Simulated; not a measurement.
# Ca3FP, PBE: a self-consistent calculation at fixed positions

Program: an electronic-structure code (development build), plane waves with its own PAW datasets. The cell is a known structure type with other elements put in, then strained and with its atoms displaced. It was generated, and needn't be a real material.

## Input

Lengths are in Å, energies in eV and positions fractional. Keys for the starting density, mixing and convergence are left out.

```yaml
crystal:
  lattice:
    - [4.706209, -0.013746, -0.001248]
    - [-0.013746, 4.709021, 0.006266]
    - [-0.001248, 0.006266, 4.692376]
  atoms:
    - { symbol: Ca, position: [0.95035, 0.475604, 0.528203] }
    - { symbol: Ca, position: [0.48238, 0.997799, 0.503159] }
    - { symbol: Ca, position: [0.484315, 0.49097, 0.006137] }
    - { symbol: F, position: [0.51113, 0.467589, 0.513172] }
    - { symbol: P, position: [0.031382, 0.002665, 0.999621] }
kpoints:
  mp_grid: { grid: [4, 4, 4], shift: [0.5, 0.0, 0.0] }
magnetization:
  spin_polarized: false
scf:
  occupations: { method: fermi_dirac, width: 0.0102 }
  lower_state_search: "off"
hamiltonian:
  pseudopotentials: { kind: paw }
  xc: pbe
basis:
  ecutwfc: 420
```

## Result

- Free energy: -7017.2098 eV per cell, -1403.4420 eV per atom (its zero depends on the PAW datasets)
- Energy extrapolated to zero smearing: -7017.2093 eV per cell
- Valence electrons: 42
- k-points at the start of the run: 32
- Spin: not polarised

Electrons near each atom are the smooth valence density's integral over a sphere (radii in Å: Ca 1.40, F 0.96, P 1.39). The spheres may overlap, only waves up to 11 Å⁻¹ are summed, and the values aren't ionic charges.

| Atom | Electrons |
|---|---|
| Ca 1 | 8.70 |
| Ca 2 | 8.63 |
| Ca 3 | 8.61 |
| F 4 | 6.79 |
| P 5 | 4.23 |

Long-wave Fourier components of the smooth valence density, as its integral over the cell times exp(-iG·r), in electrons:

| h k l | d, Å | Re | Im |
|---|---|---|---|
| 0 1 0 | 4.709 | -10.0 | -2.82 |
| 1 0 0 | 4.706 | -10.6 | 0.49 |
| 0 0 1 | 4.692 | -10.1 | 1.72 |
| 1 -1 0 | 3.338 | 1.57 | -3.28 |
| 0 1 1 | 3.328 | 1.69 | 0.44 |
| 1 0 -1 | 3.324 | 2.40 | -3.30 |
| 1 0 1 | 3.322 | 1.65 | -1.95 |
| 0 1 -1 | 3.319 | 1.20 | 2.76 |
| 1 1 0 | 3.319 | 2.22 | -2.28 |
| 1 -1 -1 | 2.723 | 11.4 | 3.51 |
| 1 -1 1 | 2.717 | 11.9 | 1.94 |
| 1 1 1 | 2.712 | 11.3 | 2.09 |
| 1 1 -1 | 2.708 | 10.5 | 3.44 |
| 0 2 0 | 2.354 | 18.2 | 3.81 |

This state isn't known to be the ground state.
